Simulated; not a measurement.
# Ni2Sb4, r2SCANh: a self-consistent calculation at fixed positions

Program: an electronic-structure code (development build), plane waves with its own PAW datasets. The cell is a known structure type with other elements put in, at an estimated volume. It was generated, and needn't be a real material.

## Input

Lengths are in Å, energies in eV and positions fractional. Keys for the starting density, mixing and convergence are left out.

```yaml
crystal:
  lattice:
    - [5.80045421, 0.0, 0.0]
    - [0.0, 6.50134506, 0.0]
    - [0.0, 0.0, 3.17956939]
  atoms:
    - { symbol: Ni, position: [0.0, 0.0, 0.0], spin: 2.0 }
    - { symbol: Ni, position: [0.5, 0.5, 0.5], spin: 2.0 }
    - { symbol: Sb, position: [0.1881, 0.3565, 0.0095] }
    - { symbol: Sb, position: [0.8119, 0.6435, 0.0095] }
    - { symbol: Sb, position: [0.3119, 0.8565, 0.5095] }
    - { symbol: Sb, position: [0.6881, 0.1435, 0.5095] }
kpoints:
  mp_grid: { grid: [3, 3, 6], shift: [0, 0, 0] }
magnetization:
  spin_polarized: true
scf:
  occupations: { method: fermi_dirac }
hamiltonian:
  pseudopotentials: { kind: paw }
  xc: r2scanh
basis:
  ecutwfc: 500
```

## Result

- Free energy: -37684.9068 eV per cell, -6280.8178 eV per atom (its zero depends on the PAW datasets)
- Energy extrapolated to zero smearing: -37684.8712 eV per cell
- Valence electrons: 96
- k-points at the start of the run: 16
- Spin: collinear
- Total spin moment of the cell: about 0.6 μB

Electrons near each atom are the smooth valence density's integral over a sphere (radii in Å: Ni 1.38, Sb 1.40). The spheres may overlap, only waves up to 11 Å⁻¹ are summed, and the values aren't ionic charges. The spin moments are the program's own, from other spheres that don't overlap.

| Atom | Electrons | Spin moment, μB |
|---|---|---|
| Ni 1 | 17.90 | 0.24 |
| Ni 2 | 17.90 | 0.24 |
| Sb 3 | 13.20 | 0.02 |
| Sb 4 | 13.20 | 0.02 |
| Sb 5 | 13.20 | 0.02 |
| Sb 6 | 13.20 | 0.02 |

Long-wave Fourier components of the smooth valence density, as its integral over the cell times exp(-iG·r), in electrons:

| h k l | d, Å | Re | Im |
|---|---|---|---|
| 1 1 0 | 4.328 | 20.7 | 0.00 |
| 1 -1 0 | 4.328 | 20.7 | 0.00 |
| 0 2 0 | 3.251 | 19.7 | 0.00 |
| 2 0 0 | 2.900 | 2.35 | 0.00 |
| 0 1 1 | 2.856 | 5.62 | 1.27 |
| 0 1 -1 | 2.856 | 5.62 | -1.27 |
| 1 2 0 | 2.836 | 30.4 | 0.00 |
| 1 -2 0 | 2.836 | -30.4 | 0.00 |
| 1 0 1 | 2.788 | 39.0 | -0.75 |
| 1 0 -1 | 2.788 | 39.0 | 0.75 |
| 2 1 0 | 2.649 | -17.5 | 0.00 |
| 2 -1 0 | 2.649 | 17.5 | 0.00 |
| 1 1 1 | 2.562 | -22.3 | 1.33 |
| 1 1 -1 | 2.562 | -22.3 | -1.33 |

This state isn't known to be the ground state.
